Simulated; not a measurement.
# Fe2Cr4S8, r2SCAN: a self-consistent calculation at fixed positions

Program: an electronic-structure code (development build), plane waves with its own PAW datasets. The cell is a known structure type with other elements put in, at an estimated volume. It was generated, and needn't be a real material.

## Input

Lengths are in Å, energies in eV and positions fractional. Keys for the starting density, mixing and convergence are left out.

```yaml
crystal:
  lattice:
    - [3.52507052, 0.0, 0.0]
    - [1.76253577, -5.81761813, 0.0]
    - [0.0, 0.0, -11.91937437]
  atoms:
    - { symbol: Fe, position: [0.1128, 0.7744, 0.75] }
    - { symbol: Fe, position: [0.8872, 0.2256, 0.25] }
    - { symbol: Cr, position: [0.3686, 0.2628, 0.9286] }
    - { symbol: Cr, position: [0.6314, 0.7372, 0.4286] }
    - { symbol: Cr, position: [0.6314, 0.7372, 0.0714] }
    - { symbol: Cr, position: [0.3686, 0.2628, 0.5714] }
    - { symbol: S, position: [0.0, 0.0, 0.0] }
    - { symbol: S, position: [0.0, 0.0, 0.5] }
    - { symbol: S, position: [0.4656, 0.0688, 0.75] }
    - { symbol: S, position: [0.5344, 0.9312, 0.25] }
    - { symbol: S, position: [0.264, 0.472, 0.3891] }
    - { symbol: S, position: [0.736, 0.528, 0.8891] }
    - { symbol: S, position: [0.736, 0.528, 0.6109] }
    - { symbol: S, position: [0.264, 0.472, 0.1109] }
kpoints:
  mp_grid: { grid: [5, 3, 2], shift: [0.5, 0.0, 0.5] }
magnetization:
  spin_polarized: false
scf:
  occupations: { method: fermi_dirac }
  lower_state_search: "off"
hamiltonian:
  pseudopotentials: { kind: paw }
  xc: r2scan
basis:
  ecutwfc: 500
```

## Result

- Free energy: -29746.2864 eV per cell, -2124.7347 eV per atom (its zero depends on the PAW datasets)
- Energy extrapolated to zero smearing: -29745.7474 eV per cell
- Valence electrons: 136
- k-points at the start of the run: 8
- Spin: not polarised

Electrons near each atom are the smooth valence density's integral over a sphere (radii in Å: Fe 1.40, Cr 1.40, S 1.32). The spheres may overlap, only waves up to 11 Å⁻¹ are summed, and the values aren't ionic charges.

| Atom | Electrons |
|---|---|
| Fe 1 | 15.07 |
| Fe 2 | 15.07 |
| Cr 3 | 13.30 |
| Cr 4 | 13.30 |
| Cr 5 | 13.30 |
| Cr 6 | 13.30 |
| S 7 | 5.35 |
| S 8 | 5.35 |
| S 9 | 5.35 |
| S 10 | 5.35 |
| S 11 | 5.36 |
| S 12 | 5.36 |
| S 13 | 5.36 |
| S 14 | 5.36 |

Long-wave Fourier components of the smooth valence density, as its integral over the cell times exp(-iG·r), in electrons:

| h k l | d, Å | Re | Im |
|---|---|---|---|
| 0 0 2 | 5.960 | 5.36 | 0.00 |
| 0 1 0 | 5.818 | -0.09 | 0.00 |
| 0 1 1 | 5.228 | -5.24 | 0.00 |
| 0 1 -1 | 5.228 | 5.24 | 0.00 |
| 0 1 2 | 4.163 | -8.42 | 0.00 |
| 0 1 -2 | 4.163 | -8.42 | 0.00 |
| 1 1 0 | 3.374 | -9.70 | 0.00 |
| 1 0 0 | 3.374 | -9.71 | 0.00 |
| 0 1 3 | 3.281 | 57.4 | 0.00 |
| 0 1 -3 | 3.281 | -57.4 | 0.00 |
| 1 1 1 | 3.246 | -21.6 | 0.00 |
| 1 1 -1 | 3.246 | 21.6 | 0.00 |
| 1 0 1 | 3.246 | 21.6 | 0.00 |
| 1 0 -1 | 3.246 | -21.6 | 0.00 |

This state isn't known to be the ground state.
